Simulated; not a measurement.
# TiSi2, r2SCAN: a self-consistent calculation at fixed positions

Program: an electronic-structure code (development build), plane waves with its own PAW datasets. The cell is a known structure type with other elements put in, at an estimated volume. It was generated, and needn't be a real material.

## Input

Lengths are in Å, energies in eV and positions fractional. Keys for the starting density, mixing and convergence are left out.

```yaml
crystal:
  lattice:
    - [1.800909, 3.119261, 0.0]
    - [-1.800909, 3.119261, 0.0]
    - [0.0, 0.0, 3.838674]
  atoms:
    - { symbol: Ti, position: [0.0, 0.0, 0.0] }
    - { symbol: Si, position: [0.3333, 0.3334, 0.5] }
    - { symbol: Si, position: [0.6666, 0.6667, 0.5] }
kpoints:
  mp_grid: { grid: [6, 6, 5], shift: [0.0, 0.0, 0.0] }
magnetization:
  spin_polarized: false
scf:
  occupations: { method: fermi_dirac, width: 0.015 }
  lower_state_search: "off"
hamiltonian:
  pseudopotentials: { kind: paw }
  xc: r2scan
basis:
  ecutwfc: 500
```

## Result

- Free energy: -3781.4336 eV per cell, -1260.4779 eV per atom (its zero depends on the PAW datasets)
- Energy extrapolated to zero smearing: -3781.4322 eV per cell
- Valence electrons: 20
- k-points at the start of the run: 39
- Spin: not polarised

Electrons near each atom are the smooth valence density's integral over a sphere (radii in Å: Ti 1.40, Si 1.40). The spheres may overlap, only waves up to 11 Å⁻¹ are summed, and the values aren't ionic charges.

| Atom | Electrons |
|---|---|
| Ti 1 | 10.83 |
| Si 2 | 4.38 |
| Si 3 | 4.38 |

Long-wave Fourier components of the smooth valence density, as its integral over the cell times exp(-iG·r), in electrons:

| h k l | d, Å | Re | Im |
|---|---|---|---|
| 0 0 1 | 3.839 | 4.82 | 0.00 |
| 1 0 0 | 3.119 | 6.25 | 0.00 |
| 0 1 0 | 3.119 | 6.25 | 0.00 |
| 1 1 0 | 3.119 | 6.25 | 0.00 |
| 1 0 1 | 2.421 | 6.46 | 0.00 |
| 1 0 -1 | 2.421 | 6.46 | 0.00 |
| 0 1 1 | 2.421 | 6.46 | 0.00 |
| 0 1 -1 | 2.421 | 6.46 | 0.00 |
| 1 1 1 | 2.421 | 6.46 | 0.00 |
| 1 1 -1 | 2.421 | 6.46 | 0.00 |
| 0 0 2 | 1.919 | 4.58 | 0.00 |
| 1 -1 0 | 1.801 | 3.86 | 0.00 |
| 2 1 0 | 1.801 | 3.86 | 0.00 |
| 1 2 0 | 1.801 | 3.86 | 0.00 |

This state isn't known to be the ground state.
